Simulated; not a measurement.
# Si6Nb10, a composed functional: a self-consistent calculation at fixed positions

Program: an electronic-structure code (development build), plane waves with its own PAW datasets. The cell is strained, with displaced atoms. It was generated, and needn't be a real material.

## Input

Lengths are in Å, energies in eV and positions fractional. Keys for the starting density, mixing and convergence are left out.

```yaml
crystal:
  lattice:
    - [-0.063892, 0.093027, 5.071033]
    - [5.155546, -4.946877, 2.380546]
    - [5.103658, 4.831098, -2.506743]
  atoms:
    - { symbol: Si, position: [0.673245, 0.505246, 0.836892] }
    - { symbol: Si, position: [0.156322, 0.131658, 0.500357] }
    - { symbol: Si, position: [0.314419, 0.50339, 0.174553] }
    - { symbol: Si, position: [0.838948, 0.844325, 0.530221] }
    - { symbol: Nb, position: [0.197052, 0.848598, 0.293446] }
    - { symbol: Nb, position: [0.028401, 0.714115, 0.853919] }
    - { symbol: Nb, position: [0.801783, 0.148256, 0.722418] }
    - { symbol: Nb, position: [0.912748, 0.29167, 0.145438] }
    - { symbol: Nb, position: [0.258595, 0.274873, 0.862042] }
    - { symbol: Nb, position: [0.40491, 0.8743, 0.71105] }
    - { symbol: Nb, position: [0.720439, 0.704186, 0.147133] }
    - { symbol: Nb, position: [0.575339, 0.146638, 0.30774] }
    - { symbol: Si, position: [0.222981, 0.010618, 0.00036] }
    - { symbol: Si, position: [0.734176, 0.002935, 0.006584] }
    - { symbol: Nb, position: [0.760206, 0.487646, 0.50092] }
    - { symbol: Nb, position: [0.261526, 0.47701, 0.503624] }
kpoints:
  mp_grid: { grid: [4, 3, 3], shift: [0.5, 0.5, 0.5] }
magnetization:
  spin_polarized: false
scf:
  occupations: { method: fermi_dirac }
  lower_state_search: "off"
hamiltonian:
  pseudopotentials: { kind: paw }
  xc: { exchange: { b88: 0.61, rpw86: 0.39 }, correlation: pbesol }
basis:
  ecutwfc: 420
```

## Result

- Free energy: -49718.3890 eV per cell, -3107.3993 eV per atom (its zero depends on the PAW datasets)
- Energy extrapolated to zero smearing: -49718.2381 eV per cell
- Valence electrons: 154
- k-points at the start of the run: 18
- Spin: not polarised

Electrons near each atom are the smooth valence density's integral over a sphere (radii in Å: Si 1.40, Nb 1.40). The spheres may overlap, only waves up to 11 Å⁻¹ are summed, and the values aren't ionic charges.

| Atom | Electrons |
|---|---|
| Si 1 | 3.68 |
| Si 2 | 3.87 |
| Si 3 | 3.68 |
| Si 4 | 3.70 |
| Nb 5 | 11.51 |
| Nb 6 | 11.52 |
| Nb 7 | 11.66 |
| Nb 8 | 11.47 |
| Nb 9 | 11.59 |
| Nb 10 | 11.61 |
| Nb 11 | 11.43 |
| Nb 12 | 11.46 |
| Si 13 | 4.16 |
| Si 14 | 4.08 |
| Nb 15 | 11.64 |
| Nb 16 | 11.63 |

Long-wave Fourier components of the smooth valence density, as its integral over the cell times exp(-iG·r), in electrons:

| h k l | d, Å | Re | Im |
|---|---|---|---|
| 0 1 0 | 7.190 | -0.85 | -3.44 |
| 0 0 1 | 7.031 | -3.36 | 0.98 |
| 0 1 1 | 5.127 | 8.29 | 4.49 |
| 0 1 -1 | 4.932 | 6.49 | -1.25 |
| 1 0 -1 | 4.587 | 1.74 | -0.22 |
| 1 0 0 | 4.576 | 5.79 | 2.15 |
| 1 1 0 | 4.500 | -0.77 | -1.88 |
| 1 1 -1 | 4.442 | -5.57 | 1.13 |
| 0 2 0 | 3.595 | -14.4 | 1.79 |
| 0 0 2 | 3.516 | -14.4 | 2.10 |
| 1 -1 -1 | 3.470 | 14.1 | -0.69 |
| 1 -1 0 | 3.433 | -11.6 | -3.87 |
| 1 0 -2 | 3.376 | -14.7 | -1.23 |
| 1 0 1 | 3.362 | 15.3 | 3.77 |

This state isn't known to be the ground state.
